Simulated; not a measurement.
# Ru2Bi2, PBE: a self-consistent calculation at fixed positions

Program: an electronic-structure code (development build), plane waves with its own PAW datasets. The cell is a known structure type with other elements put in, then strained and with its atoms displaced. It was generated, and needn't be a real material.

## Input

Lengths are in Å, energies in eV and positions fractional. Keys for the starting density, mixing and convergence are left out.

```yaml
crystal:
  lattice:
    - [4.253397, 0.041503, -0.066893]
    - [-2.090755, 3.598866, 0.054443]
    - [-0.092529, 0.033536, 5.853318]
  atoms:
    - { symbol: Ru, position: [0.029144, 0.002797, 0.97729] }
    - { symbol: Ru, position: [0.03129, 0.017483, 0.460836] }
    - { symbol: Bi, position: [0.358383, 0.638811, 0.279095] }
    - { symbol: Bi, position: [0.692203, 0.381316, 0.737515] }
kpoints:
  mp_grid: { grid: [5, 5, 3], shift: [0.5, 0.0, 0.5] }
magnetization:
  spin_polarized: false
scf:
  occupations: { method: fermi_dirac }
  lower_state_search: "off"
hamiltonian:
  pseudopotentials: { kind: paw }
  xc: pbe
basis:
  ecutwfc: 420
```

## Result

- Free energy: -36548.3888 eV per cell, -9137.0972 eV per atom (its zero depends on the PAW datasets)
- Energy extrapolated to zero smearing: -36548.3199 eV per cell
- Valence electrons: 62
- k-points at the start of the run: 38
- Spin: not polarised

Electrons near each atom are the smooth valence density's integral over a sphere (radii in Å: Ru 1.40, Bi 1.40). The spheres may overlap, only waves up to 11 Å⁻¹ are summed, and the values aren't ionic charges.

| Atom | Electrons |
|---|---|
| Ru 1 | 15.00 |
| Ru 2 | 15.25 |
| Bi 3 | 13.00 |
| Bi 4 | 12.90 |

Long-wave Fourier components of the smooth valence density, as its integral over the cell times exp(-iG·r), in electrons:

| h k l | d, Å | Re | Im |
|---|---|---|---|
| 0 0 1 | 5.851 | -2.92 | -1.24 |
| 1 0 0 | 3.698 | 12.9 | -2.79 |
| 1 -1 0 | 3.634 | 17.0 | -2.32 |
| 0 1 0 | 3.619 | 9.45 | -0.62 |
| 1 0 -1 | 3.157 | 15.6 | -0.49 |
| 1 -1 -1 | 3.134 | -15.0 | 0.88 |
| 1 0 1 | 3.096 | -12.6 | 1.82 |
| 0 1 1 | 3.094 | 13.0 | -1.61 |
| 0 1 -1 | 3.061 | -9.57 | 2.01 |
| 1 -1 1 | 3.042 | 15.7 | -4.13 |
| 0 0 2 | 2.925 | 2.65 | 8.77 |
| 1 0 -2 | 2.319 | 14.9 | -8.07 |
| 1 -1 -2 | 2.317 | 18.5 | -7.12 |
| 0 1 2 | 2.288 | 18.6 | 3.67 |

This state isn't known to be the ground state.
